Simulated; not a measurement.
# Pb2Br2F2O6Cu2Ge2, r2SCAN: a self-consistent calculation at fixed positions

Program: an electronic-structure code (development build), plane waves with its own PAW datasets. The cell is a stack of two films. It was generated, and needn't be a real material.

## Input

Lengths are in Å, energies in eV and positions fractional. Keys for the starting density, mixing and convergence are left out.

```yaml
crystal:
  lattice:
    - [5.294941, 0.003776, -0.090498]
    - [0.005499, 8.010105, 0.003021]
    - [-0.104785, 0.002403, 6.181713]
  atoms:
    - { symbol: Pb, position: [0.67668, 0.300398, 0.392944] }
    - { symbol: Pb, position: [0.180159, 0.907749, 0.388939] }
    - { symbol: Br, position: [0.676168, 0.757334, 0.389893] }
    - { symbol: Br, position: [0.171422, 0.455966, 0.392575] }
    - { symbol: F, position: [0.434846, 0.104155, 0.132231] }
    - { symbol: F, position: [0.936221, 0.110381, 0.132787] }
    - { symbol: O, position: [0.00967, 0.263176, 0.656131] }
    - { symbol: O, position: [0.47038, 0.111081, 0.655129] }
    - { symbol: O, position: [0.013522, 0.612574, 0.659522] }
    - { symbol: O, position: [0.47612, 0.762339, 0.650136] }
    - { symbol: Cu, position: [0.23815, 0.18243, 0.863945] }
    - { symbol: Cu, position: [0.240073, 0.690654, 0.867027] }
    - { symbol: Ge, position: [0.79424, 0.438686, 0.655617] }
    - { symbol: Ge, position: [0.69465, 0.936594, 0.658998] }
    - { symbol: O, position: [0.589649, 0.437904, 0.868866] }
    - { symbol: O, position: [0.908927, 0.935131, 0.865416] }
kpoints:
  mp_grid: { grid: [4, 3, 3], shift: [0.0, 0.0, 0.5] }
magnetization:
  spin_polarized: false
scf:
  occupations: { method: methfessel_paxton, width: 0.0125 }
  lower_state_search: "off"
hamiltonian:
  pseudopotentials: { kind: paw }
  xc: r2scan
basis:
  ecutwfc: 500
```

## Result

- Free energy: -56309.3320 eV per cell, -3519.3332 eV per atom (its zero depends on the PAW datasets)
- Energy extrapolated to zero smearing: -56309.3318 eV per cell
- Valence electrons: 158
- k-points at the start of the run: 19
- Spin: not polarised

Electrons near each atom are the smooth valence density's integral over a sphere (radii in Å: Pb 1.40, Br 1.40, F 0.96, O 0.95, Cu 1.40, Ge 1.40). The spheres may overlap, only waves up to 11 Å⁻¹ are summed, and the values aren't ionic charges.

| Atom | Electrons |
|---|---|
| Pb 1 | 12.22 |
| Pb 2 | 11.80 |
| Br 3 | 6.47 |
| Br 4 | 6.17 |
| F 5 | 6.67 |
| F 6 | 6.63 |
| O 7 | 5.76 |
| O 8 | 5.69 |
| O 9 | 5.73 |
| O 10 | 5.79 |
| Cu 11 | 18.69 |
| Cu 12 | 18.51 |
| Ge 13 | 14.93 |
| Ge 14 | 14.61 |
| O 15 | 5.61 |
| O 16 | 5.66 |

Long-wave Fourier components of the smooth valence density, as its integral over the cell times exp(-iG·r), in electrons:

| h k l | d, Å | Re | Im |
|---|---|---|---|
| 0 1 0 | 8.010 | 12.3 | -8.60 |
| 0 0 1 | 6.179 | -12.9 | 42.5 |
| 1 0 0 | 5.293 | 1.70 | -8.17 |
| 0 1 1 | 4.894 | 0.19 | -11.9 |
| 0 1 -1 | 4.891 | 13.2 | 3.16 |
| 1 1 0 | 4.419 | 4.54 | -6.99 |
| 1 -1 0 | 4.413 | -12.8 | -8.51 |
| 1 0 -1 | 4.089 | -2.35 | -28.8 |
| 0 2 0 | 4.005 | -9.77 | -3.83 |
| 1 0 1 | 3.954 | 6.28 | -26.0 |
| 1 1 -1 | 3.643 | 3.59 | 19.3 |
| 1 -1 -1 | 3.641 | 23.9 | 4.62 |
| 1 1 1 | 3.548 | 7.31 | -4.82 |
| 1 -1 1 | 3.543 | 9.44 | -0.94 |

This state isn't known to be the ground state.
